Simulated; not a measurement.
# Fe8Br16Os, r2SCAN: a self-consistent calculation at fixed positions

Program: an electronic-structure code (development build), plane waves with its own PAW datasets. The cell is a crystal's, with a point defect. It was generated, and needn't be a real material.

## Input

Lengths are in Å, energies in eV and positions fractional. Keys for the starting density, mixing and convergence are left out.

```yaml
crystal:
  lattice:
    - [5.702354, 3.185103, 0.079044]
    - [-3.878166, 6.502875, 0.07332]
    - [0.069892, 0.179962, 12.612357]
  atoms:
    - { symbol: Fe, position: [0.962083, 0.992815, 0.98876] }
    - { symbol: Fe, position: [0.982851, 0.982162, 0.492226] }
    - { symbol: Fe, position: [0.990255, 0.511287, 0.000905] }
    - { symbol: Fe, position: [0.985038, 0.488699, 0.499639] }
    - { symbol: Fe, position: [0.541538, 0.263105, 0.998893] }
    - { symbol: Fe, position: [0.510644, 0.23383, 0.503891] }
    - { symbol: Fe, position: [0.534906, 0.760156, 0.005718] }
    - { symbol: Fe, position: [0.476396, 0.757393, 0.488224] }
    - { symbol: Br, position: [0.341839, 0.478258, 0.102102] }
    - { symbol: Br, position: [0.318383, 0.502841, 0.607676] }
    - { symbol: Br, position: [0.3227, 0.040753, 0.113659] }
    - { symbol: Br, position: [0.341332, 0.988072, 0.611256] }
    - { symbol: Br, position: [0.834669, 0.24708, 0.113297] }
    - { symbol: Br, position: [0.816575, 0.25105, 0.628137] }
    - { symbol: Br, position: [0.863942, 0.74285, 0.103969] }
    - { symbol: Br, position: [0.824669, 0.782204, 0.627874] }
    - { symbol: Br, position: [0.181655, 0.203546, 0.394586] }
    - { symbol: Br, position: [0.097247, 0.271486, 0.906913] }
    - { symbol: Br, position: [0.142915, 0.758821, 0.386327] }
    - { symbol: Br, position: [0.198395, 0.758888, 0.878381] }
    - { symbol: Br, position: [0.663945, 0.014917, 0.397287] }
    - { symbol: Br, position: [0.698606, 0.993816, 0.88229] }
    - { symbol: Br, position: [0.67486, 0.481469, 0.381514] }
    - { symbol: Br, position: [0.681985, 0.481822, 0.889787] }
    - { symbol: Os, position: [0.967467, 0.976263, 0.254222] }
kpoints:
  mp_grid: { grid: [3, 3, 2], shift: [0.0, 0.0, 0.0] }
magnetization:
  spin_polarized: false
scf:
  occupations: { method: fermi_dirac, width: 0.0423 }
  lower_state_search: "off"
hamiltonian:
  pseudopotentials: { kind: paw }
  xc: r2scan
basis:
  ecutwfc: 500
```

## Result

- Free energy: -91965.0335 eV per cell, -3678.6013 eV per atom (its zero depends on the PAW datasets)
- Energy extrapolated to zero smearing: -91964.9792 eV per cell
- Valence electrons: 256
- k-points at the start of the run: 10
- Spin: not polarised

Electrons near each atom are the smooth valence density's integral over a sphere (radii in Å: Fe 1.40, Br 1.40, Os 1.40). The spheres may overlap, only waves up to 11 Å⁻¹ are summed, and the values aren't ionic charges.

| Atom | Electrons |
|---|---|
| Fe 1 | 15.61 |
| Fe 2 | 15.54 |
| Fe 3 | 15.59 |
| Fe 4 | 15.11 |
| Fe 5 | 15.50 |
| Fe 6 | 15.41 |
| Fe 7 | 15.13 |
| Fe 8 | 15.22 |
| Br 9 | 6.11 |
| Br 10 | 6.07 |
| Br 11 | 6.08 |
| Br 12 | 6.11 |
| Br 13 | 6.16 |
| Br 14 | 6.07 |
| Br 15 | 6.27 |
| Br 16 | 6.07 |
| Br 17 | 6.15 |
| Br 18 | 6.23 |
| Br 19 | 6.19 |
| Br 20 | 6.04 |
| Br 21 | 6.25 |
| Br 22 | 6.23 |
| Br 23 | 6.08 |
| Br 24 | 6.20 |
| Os 25 | 14.48 |

Long-wave Fourier components of the smooth valence density, as its integral over the cell times exp(-iG·r), in electrons:

| h k l | d, Å | Re | Im |
|---|---|---|---|
| 0 0 1 | 12.608 | 0.67 | -15.0 |
| 0 1 0 | 7.567 | 18.7 | 1.17 |
| 0 1 1 | 6.546 | -5.21 | -14.4 |
| 1 0 0 | 6.527 | 17.3 | 17.8 |
| 0 1 -1 | 6.432 | -7.60 | 12.6 |
| 0 0 2 | 6.304 | 117 | 4.31 |
| 1 0 1 | 5.855 | 3.17 | -1.33 |
| 1 0 -1 | 5.740 | 3.17 | 21.8 |
| 1 -1 0 | 5.014 | 6.01 | -0.21 |
| 0 1 2 | 4.891 | -14.2 | 2.27 |
| 1 1 0 | 4.874 | 15.8 | 9.43 |
| 0 1 -2 | 4.797 | -8.39 | -6.22 |
| 1 -1 1 | 4.668 | 1.35 | -11.7 |
| 1 -1 -1 | 4.650 | 8.28 | 18.4 |

This state isn't known to be the ground state.
